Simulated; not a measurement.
# LaS2Si2, PBE: a self-consistent calculation at fixed positions

Program: an electronic-structure code (development build), plane waves with its own PAW datasets. The cell is a known structure type with other elements put in, at an estimated volume. It was generated, and needn't be a real material.

## Input

Lengths are in Å, energies in eV and positions fractional. Keys for the starting density, mixing and convergence are left out.

```yaml
crystal:
  lattice:
    - [0.0, 4.505682, 0.0]
    - [4.505682, 0.0, 0.0]
    - [2.252841, 2.252841, -5.312617]
  atoms:
    - { symbol: La, position: [0.0, 0.0, 0.0] }
    - { symbol: S, position: [0.75, 0.25, 0.5] }
    - { symbol: S, position: [0.25, 0.75, 0.5] }
    - { symbol: Si, position: [0.375, 0.375, 0.25] }
    - { symbol: Si, position: [0.625, 0.625, 0.75] }
kpoints:
  mp_grid: { grid: [4, 4, 4], shift: [0.0, 0.0, 0.5] }
magnetization:
  spin_polarized: false
scf:
  occupations: { method: fermi_dirac, width: 0.0121 }
  lower_state_search: "off"
hamiltonian:
  pseudopotentials: { kind: paw }
  xc: pbe
basis:
  ecutwfc: 420
```

## Result

- Free energy: -9326.8093 eV per cell, -1865.3619 eV per atom (its zero depends on the PAW datasets)
- Energy extrapolated to zero smearing: -9326.8075 eV per cell
- Valence electrons: 31
- k-points at the start of the run: 11
- Spin: not polarised

Electrons near each atom are the smooth valence density's integral over a sphere (radii in Å: La 1.40, S 1.32, Si 1.40). The spheres may overlap, only waves up to 11 Å⁻¹ are summed, and the values aren't ionic charges.

| Atom | Electrons |
|---|---|
| La 1 | 8.11 |
| S 2 | 5.26 |
| S 3 | 5.26 |
| Si 4 | 3.05 |
| Si 5 | 3.05 |

Long-wave Fourier components of the smooth valence density, as its integral over the cell times exp(-iG·r), in electrons:

| h k l | d, Å | Re | Im |
|---|---|---|---|
| 0 0 1 | 5.313 | -1.61 | 0.00 |
| 0 1 0 | 4.148 | 3.20 | 0.00 |
| 0 1 1 | 4.148 | 3.20 | 0.00 |
| 1 0 0 | 4.148 | 3.20 | 0.00 |
| 1 0 1 | 4.148 | 3.20 | 0.00 |
| 1 1 1 | 3.186 | 0.97 | 0.00 |
| 1 -1 0 | 3.186 | 0.97 | 0.00 |
| 0 1 -1 | 2.784 | 4.47 | 0.00 |
| 1 0 -1 | 2.784 | 4.47 | 0.00 |
| 0 1 2 | 2.784 | 4.47 | 0.00 |
| 1 0 2 | 2.784 | 4.47 | 0.00 |
| 1 1 0 | 2.732 | 7.75 | 0.00 |
| 1 1 2 | 2.732 | 7.75 | 0.00 |
| 1 -1 1 | 2.732 | 7.75 | 0.00 |

This state isn't known to be the ground state.
